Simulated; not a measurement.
# PdI2Cs2Br4, a composed functional: a self-consistent calculation at fixed positions

Program: an electronic-structure code (development build), plane waves with its own PAW datasets. The cell is strained, with displaced atoms. It was generated, and needn't be a real material.

## Input

Lengths are in Å, energies in eV and positions fractional. Keys for the starting density, mixing and convergence are left out.

```yaml
crystal:
  lattice:
    - [-4.310518, 4.493831, 4.737567]
    - [4.379057, -4.438739, 4.750132]
    - [4.127545, 4.255766, -4.686088]
  atoms:
    - { symbol: Pd, position: [0.004842, 0.9734, 0.949916] }
    - { symbol: I, position: [0.344436, 0.366216, 0.023005] }
    - { symbol: I, position: [0.624416, 0.64687, 0.98839] }
    - { symbol: Cs, position: [0.736011, 0.232048, 0.507312] }
    - { symbol: Cs, position: [0.261763, 0.764532, 0.510636] }
    - { symbol: Br, position: [0.149259, 0.153253, 0.31993] }
    - { symbol: Br, position: [0.240996, 0.814085, 0.001096] }
    - { symbol: Br, position: [0.809102, 0.81452, 0.622136] }
    - { symbol: Br, position: [0.777257, 0.187018, 0.007198] }
kpoints:
  mp_grid: { grid: [2, 2, 2], shift: [0, 0, 0] }
magnetization:
  spin_polarized: false
scf:
  occupations: { method: gaussian, width: 0.0579 }
hamiltonian:
  pseudopotentials: { kind: paw }
  xc:
    exchange: pbe
    correlation: pbe
    exx: { coeff: 0.453, omega: 0.177 }
basis:
  ecutwfc: 420
```

## Result

The hybrid ran on the mesh above. Its free energy and density were then corrected to a 3×3×3 mesh, by adding the change that a PBE run showed between the two meshes.

- Free energy: -44532.6916 eV per cell, -4948.0768 eV per atom (its zero depends on the PAW datasets)
- Valence electrons: 98
- k-points at the start of the run: 8
- Spin: not polarised

Electrons near each atom are the smooth valence density's integral over a sphere (radii in Å: Pd 1.40, I 1.40, Cs 1.40, Br 1.40). The spheres may overlap, only waves up to 11 Å⁻¹ are summed, and the values aren't ionic charges.

| Atom | Electrons |
|---|---|
| Pd 1 | 17.93 |
| I 2 | 14.97 |
| I 3 | 14.98 |
| Cs 4 | 6.68 |
| Cs 5 | 6.68 |
| Br 6 | 6.33 |
| Br 7 | 6.11 |
| Br 8 | 6.84 |
| Br 9 | 6.06 |

Long-wave Fourier components of the smooth valence density, as its integral over the cell times exp(-iG·r), in electrons:

| h k l | d, Å | Re | Im |
|---|---|---|---|
| 1 0 0 | 6.468 | 3.06 | -1.67 |
| 0 1 -1 | 6.390 | 8.16 | -2.68 |
| 0 1 0 | 6.379 | 8.56 | 3.97 |
| 1 0 -1 | 6.284 | 5.99 | -7.75 |
| 1 -1 0 | 6.229 | 33.1 | 1.86 |
| 0 0 1 | 5.969 | 36.0 | 3.09 |
| 1 1 -1 | 4.743 | 15.3 | -4.04 |
| 1 -1 1 | 4.372 | 36.3 | 3.18 |
| 1 -1 -1 | 4.250 | 33.7 | -0.97 |
| 0 2 -1 | 3.778 | 17.4 | 1.33 |
| 2 0 -1 | 3.769 | 14.3 | -4.67 |
| 1 1 0 | 3.748 | 20.7 | 0.30 |
| 1 1 -2 | 3.680 | 13.0 | -5.80 |
| 2 -1 0 | 3.657 | -2.03 | -5.40 |

This state isn't known to be the ground state.
